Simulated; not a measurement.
# IrCe, PBE: a self-consistent calculation at fixed positions

Program: an electronic-structure code (development build), plane waves with its own PAW datasets. The cell is a known structure type with other elements put in, then strained and with its atoms displaced. It was generated, and needn't be a real material.

## Input

Lengths are in Å, energies in eV and positions fractional. Keys for the starting density, mixing and convergence are left out.

```yaml
crystal:
  lattice:
    - [3.496938, 0.020051, -0.007914]
    - [0.020051, 3.506601, 0.007874]
    - [-0.007914, 0.007874, 3.482847]
  atoms:
    - { symbol: Ir, position: [0.501504, 0.47184, 0.500645] }
    - { symbol: Ce, position: [0.985384, 0.975322, 0.987992] }
kpoints:
  mp_grid: { grid: [5, 5, 5], shift: [0.5, 0.0, 0.0] }
magnetization:
  spin_polarized: false
scf:
  occupations: { method: gaussian, width: 0.0655 }
  lower_state_search: "off"
hamiltonian:
  pseudopotentials: { kind: paw }
  xc: pbe
basis:
  ecutwfc: 420
```

## Result

- Free energy: -18512.1390 eV per cell, -9256.0695 eV per atom (its zero depends on the PAW datasets)
- Energy extrapolated to zero smearing: -18512.1339 eV per cell
- Valence electrons: 29
- k-points at the start of the run: 63
- Spin: not polarised

Electrons near each atom are the smooth valence density's integral over a sphere (radii in Å: Ir 1.40, Ce 1.40). The spheres may overlap, only waves up to 11 Å⁻¹ are summed, and the values aren't ionic charges.

| Atom | Electrons |
|---|---|
| Ir 1 | 15.94 |
| Ce 2 | 9.48 |

Long-wave Fourier components of the smooth valence density, as its integral over the cell times exp(-iG·r), in electrons:

| h k l | d, Å | Re | Im |
|---|---|---|---|
| 0 1 0 | 3.506 | -5.56 | -1.13 |
| 1 0 0 | 3.497 | -5.67 | 0.65 |
| 0 0 1 | 3.483 | -5.68 | 0.49 |
| 1 1 0 | 2.490 | 10.9 | 2.09 |
| 0 1 1 | 2.477 | 10.8 | 2.07 |
| 1 0 -1 | 2.473 | 11.0 | 0.00 |
| 0 1 -1 | 2.465 | 10.8 | 1.67 |
| 1 0 1 | 2.462 | 10.8 | 0.39 |
| 1 -1 0 | 2.462 | 10.7 | -1.66 |
| 1 1 -1 | 2.026 | -4.08 | -0.71 |
| 1 1 1 | 2.026 | -4.15 | -0.43 |
| 1 -1 -1 | 2.017 | -4.04 | 0.81 |
| 1 -1 1 | 2.004 | -4.00 | 1.08 |
| 0 2 0 | 1.753 | 4.61 | 1.67 |

This state isn't known to be the ground state.
